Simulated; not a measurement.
# O12Ba, r2SCAN: a self-consistent calculation at fixed positions

Program: an electronic-structure code (development build), plane waves with its own PAW datasets. The system is an isolated atom, molecule or cluster in a periodic box.

## Input

Lengths are in Å, energies in eV and positions fractional. Keys for the starting density, mixing and convergence are left out.

```yaml
crystal:
  lattice:
    - [11.332905, 0.0, 0.0]
    - [0.0, 11.332905, 0.0]
    - [0.0, 0.0, 11.332905]
  atoms:
    - { symbol: O, position: [0.480861269, 0.315973743, 0.315973743] }
    - { symbol: O, position: [0.684026257, 0.519138731, 0.315973743] }
    - { symbol: O, position: [0.684026257, 0.315973743, 0.519138731] }
    - { symbol: O, position: [0.315973743, 0.480861269, 0.315973743] }
    - { symbol: O, position: [0.519138731, 0.684026257, 0.315973743] }
    - { symbol: O, position: [0.315973743, 0.684026257, 0.519138731] }
    - { symbol: O, position: [0.519138731, 0.315973743, 0.684026257] }
    - { symbol: O, position: [0.315973743, 0.519138731, 0.684026257] }
    - { symbol: O, position: [0.315973743, 0.315973743, 0.480861269] }
    - { symbol: Ba, position: [0.5, 0.5, 0.5] }
    - { symbol: O, position: [0.480861269, 0.684026257, 0.684026257] }
    - { symbol: O, position: [0.684026257, 0.480861269, 0.684026257] }
    - { symbol: O, position: [0.684026257, 0.684026257, 0.480861269] }
kpoints:
  mp_grid: { grid: [1, 1, 1], shift: [0.0, 0.0, 0.0] }
magnetization:
  spin_polarized: false
scf:
  occupations: { method: fermi_dirac, width: 0.0218 }
  lower_state_search: "off"
hamiltonian:
  pseudopotentials: { kind: paw }
  xc: r2scan
basis:
  ecutwfc: 500
```

## Result

- Free energy: -12714.5524 eV per cell, -978.0425 eV per atom (its zero depends on the PAW datasets)
- Energy extrapolated to zero smearing: -12714.4936 eV per cell
- Valence electrons: 82
- k-points at the start of the run: 1
- Spin: not polarised

Electrons near each atom are the smooth valence density's integral over a sphere (radii in Å: O 0.95, Ba 1.40). The spheres may overlap, only waves up to 11 Å⁻¹ are summed, and the values aren't ionic charges.

| Atom | Electrons |
|---|---|
| O 1 | 5.05 |
| O 2 | 5.05 |
| O 3 | 5.05 |
| O 4 | 5.05 |
| O 5 | 5.05 |
| O 6 | 5.05 |
| O 7 | 5.05 |
| O 8 | 5.05 |
| O 9 | 5.05 |
| Ba 10 | 7.30 |
| O 11 | 5.05 |
| O 12 | 5.05 |
| O 13 | 5.05 |

Long-wave Fourier components of the smooth valence density, as its integral over the cell times exp(-iG·r), in electrons:

| h k l | d, Å | Re | Im |
|---|---|---|---|
| 0 0 1 | 11.333 | -51.0 | 0.00 |
| 0 1 0 | 11.333 | -51.0 | 0.00 |
| 1 0 0 | 11.333 | -51.0 | 0.00 |
| 0 1 1 | 8.014 | 30.1 | 0.00 |
| 0 1 -1 | 8.014 | 30.1 | 0.00 |
| 1 0 1 | 8.014 | 30.1 | 0.00 |
| 1 0 -1 | 8.014 | 30.1 | 0.00 |
| 1 1 0 | 8.014 | 30.1 | 0.00 |
| 1 -1 0 | 8.014 | 30.1 | 0.00 |
| 1 1 1 | 6.543 | -18.3 | 6.99 |
| 1 1 -1 | 6.543 | -18.3 | -6.99 |
| 1 -1 1 | 6.543 | -18.3 | -6.99 |
| 1 -1 -1 | 6.543 | -18.3 | 6.99 |
| 0 0 2 | 5.667 | -1.28 | 0.00 |

This state isn't known to be the ground state.
